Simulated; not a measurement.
# Sr2F2Cl2, PBE: a self-consistent calculation at fixed positions

Program: an electronic-structure code (development build), plane waves with its own PAW datasets. The cell is disordered. It was generated, and needn't be a real material.

## Input

Lengths are in Å, energies in eV and positions fractional. Keys for the starting density, mixing and convergence are left out.

```yaml
crystal:
  lattice:
    - [5.110243, 0.050072, -0.062258]
    - [-0.939592, 5.578308, 0.744641]
    - [-0.137869, 0.599548, 4.798139]
  atoms:
    - { symbol: Sr, position: [0.682026, 0.016515, 0.50059] }
    - { symbol: Sr, position: [0.947657, 0.474012, 0.872074] }
    - { symbol: F, position: [0.40824, 0.233384, 0.025283] }
    - { symbol: F, position: [0.180879, 0.958843, 0.722745] }
    - { symbol: Cl, position: [0.256481, 0.34176, 0.425106] }
    - { symbol: Cl, position: [0.425888, 0.758228, 0.07301] }
kpoints:
  mp_grid: { grid: [4, 4, 4], shift: [0.0, 0.0, 0.0] }
magnetization:
  spin_polarized: false
scf:
  occupations: { method: fermi_dirac }
  lower_state_search: "off"
hamiltonian:
  pseudopotentials: { kind: paw }
  xc: pbe
basis:
  ecutwfc: 420
```

## Result

- Free energy: -10869.2354 eV per cell, -1811.5392 eV per atom (its zero depends on the PAW datasets)
- Energy extrapolated to zero smearing: -10869.2275 eV per cell
- Valence electrons: 48
- k-points at the start of the run: 36
- Spin: not polarised

Electrons near each atom are the smooth valence density's integral over a sphere (radii in Å: Sr 1.40, F 0.96, Cl 1.28). The spheres may overlap, only waves up to 11 Å⁻¹ are summed, and the values aren't ionic charges.

| Atom | Electrons |
|---|---|
| Sr 1 | 7.97 |
| Sr 2 | 7.94 |
| F 3 | 6.65 |
| F 4 | 6.68 |
| Cl 5 | 6.28 |
| Cl 6 | 6.26 |

Long-wave Fourier components of the smooth valence density, as its integral over the cell times exp(-iG·r), in electrons:

| h k l | d, Å | Re | Im |
|---|---|---|---|
| 0 1 0 | 5.453 | 4.35 | -5.96 |
| 1 0 0 | 5.048 | -4.33 | -9.12 |
| 0 0 1 | 4.677 | 3.33 | 5.40 |
| 0 1 1 | 4.098 | -9.67 | 4.28 |
| 1 -1 0 | 4.021 | -3.33 | -0.63 |
| 1 1 0 | 3.452 | -8.19 | 1.21 |
| 1 0 1 | 3.432 | -2.20 | 4.89 |
| 1 0 -1 | 3.430 | -3.82 | -12.4 |
| 1 -1 -1 | 3.374 | -11.4 | -4.28 |
| 0 1 -1 | 3.176 | -5.15 | -2.27 |
| 1 1 1 | 3.018 | 4.20 | -3.86 |
| 1 -1 1 | 2.803 | 4.56 | -10.1 |
| 0 2 0 | 2.726 | 3.16 | 5.21 |
| 0 2 1 | 2.666 | -11.0 | 7.89 |

This state isn't known to be the ground state.
